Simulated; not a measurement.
# PdCoO2, r2SCANh: a self-consistent calculation at fixed positions

Program: an electronic-structure code (development build), plane waves with its own PAW datasets. The cell is strained, with displaced atoms. It was generated, and needn't be a real material.

## Input

Lengths are in Å, energies in eV and positions fractional. Keys for the starting density, mixing and convergence are left out.

```yaml
crystal:
  lattice:
    - [1.335402, 2.449571, -0.059532]
    - [-1.433301, 2.506093, -0.032751]
    - [-0.023471, -1.763503, 6.027895]
  atoms:
    - { symbol: Pd, position: [0.980566, 0.013637, 0.015891], spin: 1.0 }
    - { symbol: Co, position: [0.507676, 0.445356, 0.501989], spin: -3.0 }
    - { symbol: O, position: [0.026928, 0.19353, 0.358209], spin: 0.0 }
    - { symbol: O, position: [0.91772, 0.929589, 0.664561], spin: 0.0 }
kpoints:
  mp_grid: { grid: [5, 5, 2], shift: [0, 0, 0] }
magnetization:
  spin_polarized: true
scf:
  occupations: { method: fermi_dirac, width: 0.0755 }
hamiltonian:
  pseudopotentials: { kind: paw }
  xc: r2scanh
basis:
  ecutwfc: 500
```

## Result

The hybrid ran on the mesh above. Its free energy and density were then corrected to a 8×7×3 mesh, by adding the change that an r2SCAN run showed between the two meshes.

- Free energy: -13249.9207 eV per cell, -3312.4802 eV per atom (its zero depends on the PAW datasets)
- Valence electrons: 47
- k-points at the start of the run: 26
- Spin: collinear
- Total spin moment of the cell: about 0.2 μB

Electrons near each atom are the smooth valence density's integral over a sphere (radii in Å: Pd 1.40, Co 1.39, O 0.95). The spheres may overlap, only waves up to 11 Å⁻¹ are summed, and the values aren't ionic charges. The spin moments are the program's own, from other spheres that don't overlap.

| Atom | Electrons | Spin moment, μB |
|---|---|---|
| Pd 1 | 17.26 | -0.33 |
| Co 2 | 18.96 | -0.02 |
| O 3 | 5.94 | 0.01 |
| O 4 | 5.83 | -0.04 |

Long-wave Fourier components of the smooth valence density, as its integral over the cell times exp(-iG·r), in electrons:

| h k l | d, Å | Re | Im |
|---|---|---|---|
| 0 0 1 | 5.993 | -5.96 | -0.92 |
| 0 0 2 | 2.997 | 20.8 | -2.21 |
| 1 1 -1 | 2.465 | 2.95 | -2.65 |
| 0 1 0 | 2.435 | 3.81 | -6.48 |
| 0 1 -1 | 2.372 | 20.9 | 3.40 |
| 1 1 0 | 2.364 | 22.3 | 2.87 |
| 1 0 0 | 2.343 | 4.99 | 2.82 |
| 1 0 -1 | 2.316 | 17.6 | 1.16 |
| 1 1 -2 | 2.204 | 11.3 | 5.76 |
| 0 1 1 | 2.156 | 11.7 | 4.74 |
| 1 0 1 | 2.069 | 12.5 | -0.98 |
| 0 1 -2 | 2.030 | -7.05 | -1.24 |
| 1 0 -2 | 2.014 | -6.16 | 1.38 |
| 1 1 1 | 2.004 | -7.49 | -1.50 |

This state isn't known to be the ground state. A hybrid can settle in a wrong state on a partly filled d or f shell, so these values are doubtful.
